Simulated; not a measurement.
# Ta4Se8Ga, r2SCAN: a self-consistent calculation at fixed positions

Program: an electronic-structure code (development build), plane waves with its own PAW datasets. The cell is strained, with displaced atoms. It was generated, and needn't be a real material.

## Input

Lengths are in Å, energies in eV and positions fractional. Keys for the starting density, mixing and convergence are left out.

```yaml
crystal:
  lattice:
    - [-0.018064, 4.988154, 4.938814]
    - [4.913283, -0.065215, 4.985964]
    - [4.840869, 4.96289, 0.007199]
  atoms:
    - { symbol: Ta, position: [0.612741, 0.60454, 0.604976] }
    - { symbol: Ta, position: [0.192247, 0.597574, 0.603863] }
    - { symbol: Ta, position: [0.611205, 0.606085, 0.184741] }
    - { symbol: Ta, position: [0.593594, 0.191775, 0.59121] }
    - { symbol: Se, position: [0.850554, 0.881278, 0.868148] }
    - { symbol: Se, position: [0.404353, 0.856777, 0.853439] }
    - { symbol: Se, position: [0.877399, 0.84754, 0.404118] }
    - { symbol: Se, position: [0.880353, 0.390877, 0.849779] }
    - { symbol: Se, position: [0.353715, 0.363205, 0.370997] }
    - { symbol: Se, position: [0.912028, 0.365952, 0.355114] }
    - { symbol: Se, position: [0.364746, 0.362536, 0.908856] }
    - { symbol: Se, position: [0.36411, 0.910101, 0.376971] }
    - { symbol: Ga, position: [0.009968, 0.997554, 0.987494] }
kpoints:
  mp_grid: { grid: [3, 3, 3], shift: [0.5, 0.5, 0.5] }
magnetization:
  spin_polarized: false
scf:
  occupations: { method: fermi_dirac }
  lower_state_search: "off"
hamiltonian:
  pseudopotentials: { kind: paw }
  xc: r2scan
basis:
  ecutwfc: 500
```

## Result

- Free energy: -87400.9729 eV per cell, -6723.1518 eV per atom (its zero depends on the PAW datasets)
- Energy extrapolated to zero smearing: -87400.9039 eV per cell
- Valence electrons: 193
- k-points at the start of the run: 14
- Spin: not polarised

Electrons near each atom are the smooth valence density's integral over a sphere (radii in Å: Ta 1.40, Se 1.40, Ga 1.40). The spheres may overlap, only waves up to 11 Å⁻¹ are summed, and the values aren't ionic charges.

| Atom | Electrons |
|---|---|
| Ta 1 | 11.71 |
| Ta 2 | 11.67 |
| Ta 3 | 11.54 |
| Ta 4 | 11.61 |
| Se 5 | 15.42 |
| Se 6 | 15.51 |
| Se 7 | 15.44 |
| Se 8 | 15.46 |
| Se 9 | 15.63 |
| Se 10 | 15.50 |
| Se 11 | 15.50 |
| Se 12 | 15.47 |
| Ga 13 | 12.57 |

Long-wave Fourier components of the smooth valence density, as its integral over the cell times exp(-iG·r), in electrons:

| h k l | d, Å | Re | Im |
|---|---|---|---|
| 0 1 0 | 5.787 | -9.70 | 8.16 |
| 1 0 0 | 5.714 | -7.75 | 6.64 |
| 1 1 1 | 5.687 | -4.17 | -5.79 |
| 0 0 1 | 5.675 | -11.9 | 11.2 |
| 1 0 1 | 5.007 | 8.64 | 0.36 |
| 1 1 0 | 4.958 | 4.13 | -0.79 |
| 0 1 1 | 4.885 | 9.49 | 1.07 |
| 0 1 -1 | 3.537 | 14.0 | -2.93 |
| 1 -1 0 | 3.529 | 13.6 | 1.80 |
| 2 1 1 | 3.510 | 13.1 | -3.56 |
| 1 2 1 | 3.499 | 12.3 | 4.73 |
| 1 1 2 | 3.465 | 12.0 | 7.07 |
| 1 0 -1 | 3.461 | 13.1 | 2.72 |
| 1 -1 1 | 3.035 | 12.6 | -5.25 |

This state isn't known to be the ground state.
